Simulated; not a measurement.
# HgS4Cd, PBE: a self-consistent calculation at fixed positions

Program: an electronic-structure code (development build), plane waves with its own PAW datasets. The cell is disordered. It was generated, and needn't be a real material.

## Input

Lengths are in Å, energies in eV and positions fractional. Keys for the starting density, mixing and convergence are left out.

```yaml
crystal:
  lattice:
    - [6.437754, -0.367834, 0.504564]
    - [-0.635006, 6.822564, -1.590453]
    - [-0.104144, -0.186451, 6.832481]
  atoms:
    - { symbol: Hg, position: [0.159802, 0.525532, 0.017827] }
    - { symbol: S, position: [0.062012, 0.018509, 0.055781] }
    - { symbol: S, position: [0.625105, 0.78133, 0.820041] }
    - { symbol: S, position: [0.633364, 0.280011, 0.898889] }
    - { symbol: S, position: [0.205802, 0.836982, 0.546218] }
    - { symbol: Cd, position: [0.431399, 0.336213, 0.429969] }
kpoints:
  mp_grid: { grid: [3, 3, 3], shift: [0.0, 0.5, 0.5] }
magnetization:
  spin_polarized: false
scf:
  occupations: { method: fermi_dirac }
  lower_state_search: "off"
hamiltonian:
  pseudopotentials: { kind: paw }
  xc: pbe
basis:
  ecutwfc: 420
```

## Result

- Free energy: -25666.3164 eV per cell, -4277.7194 eV per atom (its zero depends on the PAW datasets)
- Energy extrapolated to zero smearing: -25666.1298 eV per cell
- Valence electrons: 64
- k-points at the start of the run: 14
- Spin: not polarised

Electrons near each atom are the smooth valence density's integral over a sphere (radii in Å: Hg 1.40, S 1.32, Cd 1.40). The spheres may overlap, only waves up to 11 Å⁻¹ are summed, and the values aren't ionic charges.

| Atom | Electrons |
|---|---|
| Hg 1 | 18.31 |
| S 2 | 4.73 |
| S 3 | 4.69 |
| S 4 | 4.75 |
| S 5 | 4.73 |
| Cd 6 | 18.35 |

Long-wave Fourier components of the smooth valence density, as its integral over the cell times exp(-iG·r), in electrons:

| h k l | d, Å | Re | Im |
|---|---|---|---|
| 0 1 0 | 6.730 | -19.2 | -8.83 |
| 0 0 1 | 6.615 | 7.62 | -2.36 |
| 1 0 0 | 6.380 | -7.60 | -21.9 |
| 0 1 -1 | 5.427 | 1.68 | 4.88 |
| 1 -1 0 | 5.026 | 3.94 | -1.45 |
| 1 0 1 | 4.650 | 12.7 | -1.11 |
| 1 0 -1 | 4.537 | 29.2 | -1.33 |
| 1 -1 1 | 4.459 | -20.5 | 14.6 |
| 1 1 0 | 4.315 | 2.95 | 27.2 |
| 0 1 1 | 4.229 | -14.2 | 14.4 |
| 1 1 -1 | 3.870 | -14.9 | 0.56 |
| 1 -1 -1 | 3.662 | -13.5 | 24.3 |
| 1 1 1 | 3.403 | 1.77 | -1.42 |
| 0 2 0 | 3.365 | 2.13 | 12.6 |

This state isn't known to be the ground state.
